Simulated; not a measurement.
# Ca2Au4O7, PBE: a self-consistent calculation at fixed positions

Program: an electronic-structure code (development build), plane waves with its own PAW datasets. The cell is a crystal's, with a point defect. It was generated, and needn't be a real material.

## Input

Lengths are in Å, energies in eV and positions fractional. Keys for the starting density, mixing and convergence are left out.

```yaml
crystal:
  lattice:
    - [0.047858, 5.949782, 0.010214]
    - [5.8762, 0.047858, 0.022823]
    - [2.942886, 2.990253, -5.020661]
  atoms:
    - { symbol: Ca, position: [0.381856, 0.116899, 0.745029] }
    - { symbol: Ca, position: [0.631284, 0.870072, 0.256208] }
    - { symbol: Au, position: [0.504739, 0.503851, 0.001118] }
    - { symbol: Au, position: [0.000677, 0.499986, 0.496814] }
    - { symbol: Au, position: [0.997412, 0.501621, 0.003089] }
    - { symbol: Au, position: [0.999862, 0.016608, 0.492076] }
    - { symbol: O, position: [0.376847, 0.481061, 0.339989] }
    - { symbol: O, position: [0.980356, 0.292572, 0.841583] }
    - { symbol: O, position: [0.765135, 0.159243, 0.36091] }
    - { symbol: O, position: [0.672027, 0.869148, 0.851961] }
    - { symbol: O, position: [0.63061, 0.525986, 0.640982] }
    - { symbol: O, position: [0.018221, 0.714207, 0.155671] }
    - { symbol: O, position: [0.223468, 0.833369, 0.649427] }
kpoints:
  mp_grid: { grid: [4, 4, 4], shift: [0.5, 0.5, 0.0] }
magnetization:
  spin_polarized: false
scf:
  occupations: { method: fermi_dirac }
  lower_state_search: "off"
hamiltonian:
  pseudopotentials: { kind: paw }
  xc: pbe
basis:
  ecutwfc: 420
```

## Result

- Free energy: -60197.9584 eV per cell, -4630.6122 eV per atom (its zero depends on the PAW datasets)
- Energy extrapolated to zero smearing: -60197.9491 eV per cell
- Valence electrons: 138
- k-points at the start of the run: 32
- Spin: not polarised

Electrons near each atom are the smooth valence density's integral over a sphere (radii in Å: Ca 1.40, Au 1.40, O 0.95). The spheres may overlap, only waves up to 11 Å⁻¹ are summed, and the values aren't ionic charges.

| Atom | Electrons |
|---|---|
| Ca 1 | 8.50 |
| Ca 2 | 8.50 |
| Au 3 | 18.22 |
| Au 4 | 18.38 |
| Au 5 | 18.27 |
| Au 6 | 18.14 |
| O 7 | 5.71 |
| O 8 | 5.70 |
| O 9 | 5.69 |
| O 10 | 5.68 |
| O 11 | 5.66 |
| O 12 | 5.73 |
| O 13 | 5.65 |

Long-wave Fourier components of the smooth valence density, as its integral over the cell times exp(-iG·r), in electrons:

| h k l | d, Å | Re | Im |
|---|---|---|---|
| 1 0 0 | 5.130 | 22.5 | 6.20 |
| 1 0 1 | 5.115 | -14.8 | -0.18 |
| 0 1 0 | 5.092 | -24.4 | 3.74 |
| 0 1 1 | 5.059 | -20.3 | 8.06 |
| 0 0 1 | 5.037 | -4.39 | 2.72 |
| 1 1 1 | 4.215 | 5.08 | -2.92 |
| 1 -1 0 | 4.147 | -1.91 | 5.82 |
| 1 1 0 | 3.245 | -3.63 | -0.47 |
| 1 1 2 | 3.220 | 6.64 | -6.19 |
| 1 -1 1 | 3.206 | 9.62 | 0.30 |
| 1 -1 -1 | 3.197 | -10.9 | 1.61 |
| 2 0 1 | 2.975 | 7.30 | -4.02 |
| 0 2 1 | 2.938 | -6.64 | 4.03 |
| 1 0 -1 | 2.929 | -21.6 | 4.59 |

This state isn't known to be the ground state.
